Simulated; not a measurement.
# Zn2Te2N4H8, r2SCAN: a self-consistent calculation at fixed positions

Program: an electronic-structure code (development build), plane waves with its own PAW datasets. The cell comes from a database entry, at a slightly scaled volume.

## Input

Lengths are in Å, energies in eV and positions fractional. Keys for the starting density, mixing and convergence are left out.

```yaml
crystal:
  lattice:
    - [4.257396, 0.0, 0.0]
    - [0.0, 6.963266, 0.0]
    - [-1.142838, 0.0, 7.274761]
  atoms:
    - { symbol: Zn, position: [0.7668, 0.9555, 0.5505] }
    - { symbol: Zn, position: [0.2332, 0.4555, 0.4495] }
    - { symbol: Te, position: [0.78305, 0.3284, 0.62736] }
    - { symbol: Te, position: [0.21695, 0.8284, 0.37264] }
    - { symbol: "N", position: [0.831, 0.836, 0.8168] }
    - { symbol: "N", position: [0.169, 0.336, 0.1832] }
    - { symbol: H, position: [0.812, 0.689093, 0.805491] }
    - { symbol: H, position: [0.188, 0.189093, 0.194509] }
    - { symbol: H, position: [0.057964, 0.866337, 0.880531] }
    - { symbol: H, position: [0.942036, 0.366337, 0.119469] }
    - { symbol: "N", position: [0.606, 0.904, 0.9323] }
    - { symbol: "N", position: [0.394, 0.404, 0.0677] }
    - { symbol: H, position: [0.602, 0.0404, 0.9186] }
    - { symbol: H, position: [0.398, 0.5404, 0.0814] }
    - { symbol: H, position: [0.7532, 0.8815, 0.0581] }
    - { symbol: H, position: [0.2468, 0.3815, 0.9419] }
kpoints:
  mp_grid: { grid: [4, 3, 3], shift: [0.0, 0.5, 0.0] }
magnetization:
  spin_polarized: false
scf:
  occupations: { method: fermi_dirac, width: 0.046 }
  lower_state_search: "off"
hamiltonian:
  pseudopotentials: { kind: paw }
  xc: r2scan
basis:
  ecutwfc: 500
```

## Result

- Free energy: -22310.9399 eV per cell, -1394.4337 eV per atom (its zero depends on the PAW datasets)
- Energy extrapolated to zero smearing: -22310.9399 eV per cell
- Valence electrons: 84
- k-points at the start of the run: 14
- Spin: not polarised

Electrons near each atom are the smooth valence density's integral over a sphere (radii in Å: Zn 1.40, Te 1.40, N 1.02, H 0.66). The spheres may overlap, only waves up to 11 Å⁻¹ are summed, and the values aren't ionic charges.

| Atom | Electrons |
|---|---|
| Zn 1 | 11.29 |
| Zn 2 | 11.29 |
| Te 3 | 14.23 |
| Te 4 | 14.23 |
| N 5 | 5.49 |
| N 6 | 5.49 |
| H 7 | 0.94 |
| H 8 | 0.94 |
| H 9 | 0.94 |
| H 10 | 0.94 |
| N 11 | 5.50 |
| N 12 | 5.50 |
| H 13 | 1.10 |
| H 14 | 1.10 |
| H 15 | 0.92 |
| H 16 | 0.92 |

Long-wave Fourier components of the smooth valence density, as its integral over the cell times exp(-iG·r), in electrons:

| h k l | d, Å | Re | Im |
|---|---|---|---|
| 0 0 1 | 7.275 | -23.9 | 0.00 |
| 0 1 1 | 5.030 | 4.25 | 4.89 |
| 0 1 -1 | 5.030 | -4.25 | -4.89 |
| 1 0 0 | 4.206 | 5.17 | 0.00 |
| 1 0 -1 | 3.914 | 21.8 | 0.00 |
| 0 0 2 | 3.637 | 15.0 | 0.00 |
| 1 1 0 | 3.600 | 4.07 | 15.7 |
| 1 -1 0 | 3.600 | -4.07 | 15.7 |
| 0 2 0 | 3.482 | 2.86 | 42.2 |
| 1 0 1 | 3.418 | -37.3 | 0.00 |
| 1 1 -1 | 3.412 | -13.1 | -2.43 |
| 1 -1 -1 | 3.412 | 13.1 | -2.43 |
| 0 1 2 | 3.224 | -23.1 | 7.50 |
| 0 1 -2 | 3.224 | 23.1 | -7.50 |

This state isn't known to be the ground state.
